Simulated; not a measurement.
# BrSe4SiCu2, PBE: a self-consistent calculation at fixed positions

Program: an electronic-structure code (development build), plane waves with its own PAW datasets. The cell is a known structure type with other elements put in, then strained and with its atoms displaced. It was generated, and needn't be a real material.

## Input

Lengths are in Å, energies in eV and positions fractional. Keys for the starting density, mixing and convergence are left out.

```yaml
crystal:
  lattice:
    - [-0.062892, 5.93438, -0.112906]
    - [5.793548, -0.062892, -0.007197]
    - [2.872512, 3.048445, -5.972309]
  atoms:
    - { symbol: Br, position: [0.991272, 0.00725, 0.000662] }
    - { symbol: Se, position: [0.388265, 0.334215, 0.750851] }
    - { symbol: Se, position: [0.620458, 0.102292, 0.241259] }
    - { symbol: Se, position: [0.905979, 0.906575, 0.714563] }
    - { symbol: Se, position: [0.10911, 0.630025, 0.251003] }
    - { symbol: Si, position: [0.540783, 0.531998, 0.972903] }
    - { symbol: Cu, position: [0.746147, 0.234174, 0.529344] }
    - { symbol: Cu, position: [0.269589, 0.754227, 0.508024] }
kpoints:
  mp_grid: { grid: [4, 4, 3], shift: [0.0, 0.5, 0.0] }
magnetization:
  spin_polarized: false
scf:
  occupations: { method: fermi_dirac }
  lower_state_search: "off"
hamiltonian:
  pseudopotentials: { kind: paw }
  xc: pbe
basis:
  ecutwfc: 420
```

## Result

- Free energy: -38542.4538 eV per cell, -4817.8067 eV per atom (its zero depends on the PAW datasets)
- Energy extrapolated to zero smearing: -38542.3714 eV per cell
- Valence electrons: 113
- k-points at the start of the run: 24
- Spin: not polarised

Electrons near each atom are the smooth valence density's integral over a sphere (radii in Å: Br 1.40, Se 1.40, Si 1.40, Cu 1.40). The spheres may overlap, only waves up to 11 Å⁻¹ are summed, and the values aren't ionic charges.

| Atom | Electrons |
|---|---|
| Br 1 | 6.22 |
| Se 2 | 15.02 |
| Se 3 | 14.99 |
| Se 4 | 15.07 |
| Se 5 | 14.88 |
| Si 6 | 2.88 |
| Cu 7 | 18.50 |
| Cu 8 | 18.35 |

Long-wave Fourier components of the smooth valence density, as its integral over the cell times exp(-iG·r), in electrons:

| h k l | d, Å | Re | Im |
|---|---|---|---|
| 0 0 1 | 5.909 | -29.0 | 4.17 |
| 1 0 1 | 5.383 | 1.67 | -0.81 |
| 1 0 0 | 5.221 | 1.71 | 0.53 |
| 0 1 1 | 5.208 | 7.06 | 0.20 |
| 0 1 0 | 5.195 | 10.9 | -2.12 |
| 1 -1 0 | 4.189 | -27.0 | -1.32 |
| 1 1 1 | 4.100 | -26.3 | 7.40 |
| 1 -1 1 | 3.458 | 35.5 | 40.3 |
| 1 1 2 | 3.414 | 40.8 | -53.8 |
| 1 -1 -1 | 3.378 | 28.3 | -44.3 |
| 1 0 2 | 3.341 | 7.15 | -2.59 |
| 1 1 0 | 3.324 | 34.1 | 44.0 |
| 0 1 2 | 3.262 | -2.22 | -2.53 |
| 0 1 -1 | 3.253 | -8.56 | -4.40 |

This state isn't known to be the ground state.
